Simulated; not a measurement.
# Zn2P2Ca, r2SCAN: a self-consistent calculation at fixed positions

Program: an electronic-structure code (development build), plane waves with its own PAW datasets. The cell matches entry 7221217 of the Crystallography Open Database, at 0.973 times its volume per atom.

## Input

Lengths are in Å, energies in eV and positions fractional. Keys for the starting density, mixing and convergence are left out.

```yaml
crystal:
  lattice:
    - [2.000515, 3.464992, 0.0]
    - [-2.000515, 3.464992, 0.0]
    - [0.0, 0.0, 6.773411]
  atoms:
    - { symbol: Zn, position: [0.3333, 0.3334, 0.6318], spin: 0.2 }
    - { symbol: Zn, position: [0.6667, 0.6666, 0.3682], spin: 0.2 }
    - { symbol: P, position: [0.3333, 0.3334, 0.2606], spin: 0.2 }
    - { symbol: P, position: [0.6667, 0.6666, 0.7394], spin: 0.2 }
    - { symbol: Ca, position: [0.0, 0.0, 0.0], spin: 0.2 }
kpoints:
  mp_grid: { grid: [5, 5, 3], shift: [0.0, 0.0, 0.0] }
magnetization:
  spin_polarized: true
scf:
  occupations: { method: fermi_dirac, width: 0.0274 }
hamiltonian:
  pseudopotentials: { kind: paw }
  xc: r2scan
basis:
  ecutwfc: 500
total_charge: -1.0
```

## Result

- Free energy: -9985.3923 eV per cell, -1997.0785 eV per atom (its zero depends on the PAW datasets)
- Energy extrapolated to zero smearing: -9985.3884 eV per cell
- Valence electrons: 45
- k-points at the start of the run: 24
- Spin: collinear, with every site's spin moment under 0.01 μB

Electrons near each atom are the smooth valence density's integral over a sphere (radii in Å: Zn 1.40, P 1.39, Ca 1.40). The spheres may overlap, only waves up to 11 Å⁻¹ are summed, and the values aren't ionic charges.

| Atom | Electrons |
|---|---|
| Zn 1 | 11.49 |
| Zn 2 | 11.49 |
| P 3 | 4.81 |
| P 4 | 4.81 |
| Ca 5 | 8.61 |

Long-wave Fourier components of the smooth valence density, as its integral over the cell times exp(-iG·r), in electrons:

| h k l | d, Å | Re | Im |
|---|---|---|---|
| 0 0 1 | 6.773 | -6.83 | 0.00 |
| 0 1 0 | 3.465 | -5.20 | 0.00 |
| 1 0 0 | 3.465 | -5.19 | 0.00 |
| 1 1 0 | 3.465 | -5.19 | 0.00 |
| 0 0 2 | 3.387 | -0.05 | 0.00 |
| 0 1 1 | 3.085 | 19.2 | 0.00 |
| 0 1 -1 | 3.085 | 4.09 | 0.00 |
| 1 0 1 | 3.085 | 19.2 | 0.00 |
| 1 0 -1 | 3.085 | 4.09 | 0.00 |
| 1 1 1 | 3.085 | 4.09 | 0.00 |
| 1 1 -1 | 3.085 | 19.2 | 0.00 |
| 0 1 2 | 2.422 | -6.38 | 0.00 |
| 0 1 -2 | 2.422 | 18.7 | 0.00 |
| 1 0 2 | 2.422 | -6.39 | 0.00 |

This state isn't known to be the ground state.
